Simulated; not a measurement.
# Rb2PbCl6, r2SCAN: a self-consistent calculation at fixed positions

Program: an electronic-structure code (development build), plane waves with its own PAW datasets. The cell is strained, with displaced atoms. It was generated, and needn't be a real material.

## Input

Lengths are in Å, energies in eV and positions fractional. Keys for the starting density, mixing and convergence are left out.

```yaml
crystal:
  lattice:
    - [0.071365, 5.093636, 5.11018]
    - [5.111064, 0.104618, 5.076927]
    - [5.118917, 5.068236, 0.096765]
  atoms:
    - { symbol: Rb, position: [0.251669, 0.244265, 0.256355] }
    - { symbol: Rb, position: [0.749872, 0.747969, 0.752501] }
    - { symbol: Pb, position: [0.003986, 0.011783, 0.99376] }
    - { symbol: Cl, position: [0.751942, 0.238285, 0.241067] }
    - { symbol: Cl, position: [0.244221, 0.75412, 0.246274] }
    - { symbol: Cl, position: [0.227995, 0.759465, 0.766538] }
    - { symbol: Cl, position: [0.754968, 0.237742, 0.770839] }
    - { symbol: Cl, position: [0.234789, 0.236238, 0.766459] }
    - { symbol: Cl, position: [0.757539, 0.76348, 0.234651] }
kpoints:
  mp_grid: { grid: [3, 3, 3], shift: [0.0, 0.0, 0.0] }
magnetization:
  spin_polarized: false
scf:
  occupations: { method: tetrahedron }
  lower_state_search: "off"
hamiltonian:
  pseudopotentials: { kind: paw }
  xc: r2scan
basis:
  ecutwfc: 500
```

## Result

- Free energy: -24991.3024 eV per cell, -2776.8114 eV per atom (its zero depends on the PAW datasets)
- Valence electrons: 74
- k-points at the start of the run: 14
- Spin: not polarised

Electrons near each atom are the smooth valence density's integral over a sphere (radii in Å: Rb 1.40, Pb 1.40, Cl 1.28). The spheres may overlap, only waves up to 11 Å⁻¹ are summed, and the values aren't ionic charges.

| Atom | Electrons |
|---|---|
| Rb 1 | 7.44 |
| Rb 2 | 7.44 |
| Pb 3 | 12.26 |
| Cl 4 | 6.27 |
| Cl 5 | 6.24 |
| Cl 6 | 6.26 |
| Cl 7 | 6.28 |
| Cl 8 | 6.32 |
| Cl 9 | 6.24 |

Long-wave Fourier components of the smooth valence density, as the integral over the cell of the density times exp(-iG·r), in electrons:

| h k l | d, Å | Re | Im |
|---|---|---|---|
| 1 1 1 | 5.937 | 13.7 | -0.57 |
| 1 0 0 | 5.827 | 13.4 | -0.15 |
| 0 0 1 | 5.787 | 14.1 | 0.30 |
| 0 1 0 | 5.775 | 13.8 | -0.71 |
| 0 1 1 | 5.079 | 8.86 | -0.49 |
| 1 1 0 | 5.044 | 8.82 | -0.50 |
| 1 0 1 | 5.027 | 8.79 | 1.80 |
| 2 1 1 | 3.607 | 10.0 | -0.13 |
| 1 2 1 | 3.601 | 10.1 | -1.67 |
| 1 1 2 | 3.601 | 10.2 | 0.10 |
| 1 0 -1 | 3.557 | 10.2 | -0.83 |
| 1 -1 0 | 3.545 | 10.0 | 0.05 |
| 0 1 -1 | 3.516 | 10.0 | -0.90 |
| 1 2 2 | 3.089 | 6.87 | -0.81 |

This state isn't known to be the ground state.
